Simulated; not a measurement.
# Co3Ti, PBEsol: a self-consistent calculation at fixed positions

Program: an electronic-structure code (development build), plane waves with its own PAW datasets. The cell matches entry 1532632 of the Crystallography Open Database, at 1.011 times its volume per atom.

## Input

Lengths are in Å, energies in eV and positions fractional. Keys for the starting density, mixing and convergence are left out.

```yaml
crystal:
  lattice:
    - [3.58374826, 0.0, 0.0]
    - [0.0, 3.58374826, 0.0]
    - [0.0, 0.0, 3.58374826]
  atoms:
    - { symbol: Co, position: [0.0, 0.5, 0.5] }
    - { symbol: Co, position: [0.5, 0.0, 0.5] }
    - { symbol: Co, position: [0.5, 0.5, 0.0] }
    - { symbol: Ti, position: [0.0, 0.0, 0.0] }
kpoints:
  mp_grid: { grid: [5, 5, 5], shift: [0.5, 0.5, 0.5] }
magnetization:
  spin_polarized: false
scf:
  occupations: { method: fermi_dirac, width: 0.0445 }
  lower_state_search: "off"
hamiltonian:
  pseudopotentials: { kind: paw }
  xc: pbesol
basis:
  ecutwfc: 420
```

## Result

- Free energy: -17753.9340 eV per cell, -4438.4835 eV per atom (its zero depends on the PAW datasets)
- Energy extrapolated to zero smearing: -17753.9075 eV per cell
- Valence electrons: 63
- k-points at the start of the run: 10
- Spin: not polarised

Electrons near each atom are the smooth valence density's integral over a sphere (radii in Å: Co 1.39, Ti 1.40). The spheres may overlap, only waves up to 11 Å⁻¹ are summed, and the values aren't ionic charges.

| Atom | Electrons |
|---|---|
| Co 1 | 17.05 |
| Co 2 | 17.05 |
| Co 3 | 17.05 |
| Ti 4 | 11.43 |

Long-wave Fourier components of the smooth valence density, as its integral over the cell times exp(-iG·r), in electrons:

| h k l | d, Å | Re | Im |
|---|---|---|---|
| 0 0 1 | 3.584 | -5.36 | 0.00 |
| 0 1 0 | 3.584 | -5.36 | 0.00 |
| 1 0 0 | 3.584 | -5.36 | 0.00 |
| 0 1 1 | 2.534 | -5.16 | 0.00 |
| 0 1 -1 | 2.534 | -5.16 | 0.00 |
| 1 0 1 | 2.534 | -5.16 | 0.00 |
| 1 0 -1 | 2.534 | -5.16 | 0.00 |
| 1 1 0 | 2.534 | -5.16 | 0.00 |
| 1 -1 0 | 2.534 | -5.16 | 0.00 |
| 1 1 1 | 2.069 | 34.3 | 0.00 |
| 1 1 -1 | 2.069 | 34.3 | 0.00 |
| 1 -1 1 | 2.069 | 34.3 | 0.00 |
| 1 -1 -1 | 2.069 | 34.3 | 0.00 |
| 0 0 2 | 1.792 | 29.9 | 0.00 |

This state isn't known to be the ground state.
